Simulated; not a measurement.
# O4Au2Ga2Na4, a composed functional: a self-consistent calculation at fixed positions

Program: an electronic-structure code (development build), plane waves with its own PAW datasets. The cell is a known structure type with other elements put in, then strained and with its atoms displaced. It was generated, and needn't be a real material.

## Input

Lengths are in Å, energies in eV and positions fractional. Keys for the starting density, mixing and convergence are left out.

```yaml
crystal:
  lattice:
    - [9.127497, -0.096546, -0.190287]
    - [-0.054366, 4.812879, -0.012889]
    - [-0.078326, -0.009422, 3.751326]
  atoms:
    - { symbol: O, position: [0.655416, 0.247429, 0.511745] }
    - { symbol: O, position: [0.357963, 0.719258, 0.499366] }
    - { symbol: O, position: [0.153192, 0.227455, 0.019511] }
    - { symbol: O, position: [0.837151, 0.776865, 0.010767] }
    - { symbol: Au, position: [0.505636, 0.495767, 0.502498] }
    - { symbol: Au, position: [0.003452, 0.997967, 0.013212] }
    - { symbol: Ga, position: [0.494446, 0.973965, 0.98988] }
    - { symbol: Ga, position: [0.000351, 0.522359, 0.508534] }
    - { symbol: Na, position: [0.726581, 0.439338, 0.99971] }
    - { symbol: Na, position: [0.272333, 0.58951, 0.035564] }
    - { symbol: Na, position: [0.23432, 0.075888, 0.505577] }
    - { symbol: Na, position: [0.778584, 0.920528, 0.477681] }
kpoints:
  mp_grid: { grid: [2, 4, 5], shift: [0.5, 0.0, 0.0] }
magnetization:
  spin_polarized: false
scf:
  occupations: { method: methfessel_paxton, width: 0.054 }
  lower_state_search: "off"
hamiltonian:
  pseudopotentials: { kind: paw }
  xc: { exchange: r2scan, correlation: pbesol }
basis:
  ecutwfc: 500
```

## Result

- Free energy: -42182.0281 eV per cell, -3515.1690 eV per atom (its zero depends on the PAW datasets)
- Energy extrapolated to zero smearing: -42182.0281 eV per cell
- Valence electrons: 124
- k-points at the start of the run: 20
- Spin: not polarised

Electrons near each atom are the smooth valence density's integral over a sphere (radii in Å: O 0.95, Au 1.40, Ga 1.40, Na 1.40). The spheres may overlap, only waves up to 11 Å⁻¹ are summed, and the values aren't ionic charges.

| Atom | Electrons |
|---|---|
| O 1 | 5.84 |
| O 2 | 5.95 |
| O 3 | 5.93 |
| O 4 | 5.89 |
| Au 5 | 18.91 |
| Au 6 | 18.92 |
| Ga 7 | 11.68 |
| Ga 8 | 11.66 |
| Na 9 | 9.03 |
| Na 10 | 8.97 |
| Na 11 | 8.81 |
| Na 12 | 9.08 |

Long-wave Fourier components of the smooth valence density, as its integral over the cell times exp(-iG·r), in electrons:

| h k l | d, Å | Re | Im |
|---|---|---|---|
| 1 0 0 | 9.120 | -0.64 | 0.22 |
| 0 1 0 | 4.812 | 0.66 | 4.38 |
| 2 0 0 | 4.560 | 14.7 | 0.05 |
| 1 -1 0 | 4.295 | 14.3 | -0.88 |
| 1 1 0 | 4.218 | 13.2 | -0.94 |
| 0 0 1 | 3.749 | -0.17 | -2.73 |
| 1 0 -1 | 3.519 | 15.0 | 1.22 |
| 1 0 1 | 3.417 | 12.8 | -2.80 |
| 2 -1 0 | 3.347 | 21.2 | -0.56 |
| 2 1 0 | 3.274 | -21.8 | 3.27 |
| 3 0 0 | 3.040 | -0.12 | -1.80 |
| 0 1 -1 | 2.966 | 18.2 | 2.18 |
| 2 0 -1 | 2.957 | -1.74 | -3.08 |
| 0 1 1 | 2.949 | 20.7 | 1.06 |

This state isn't known to be the ground state.
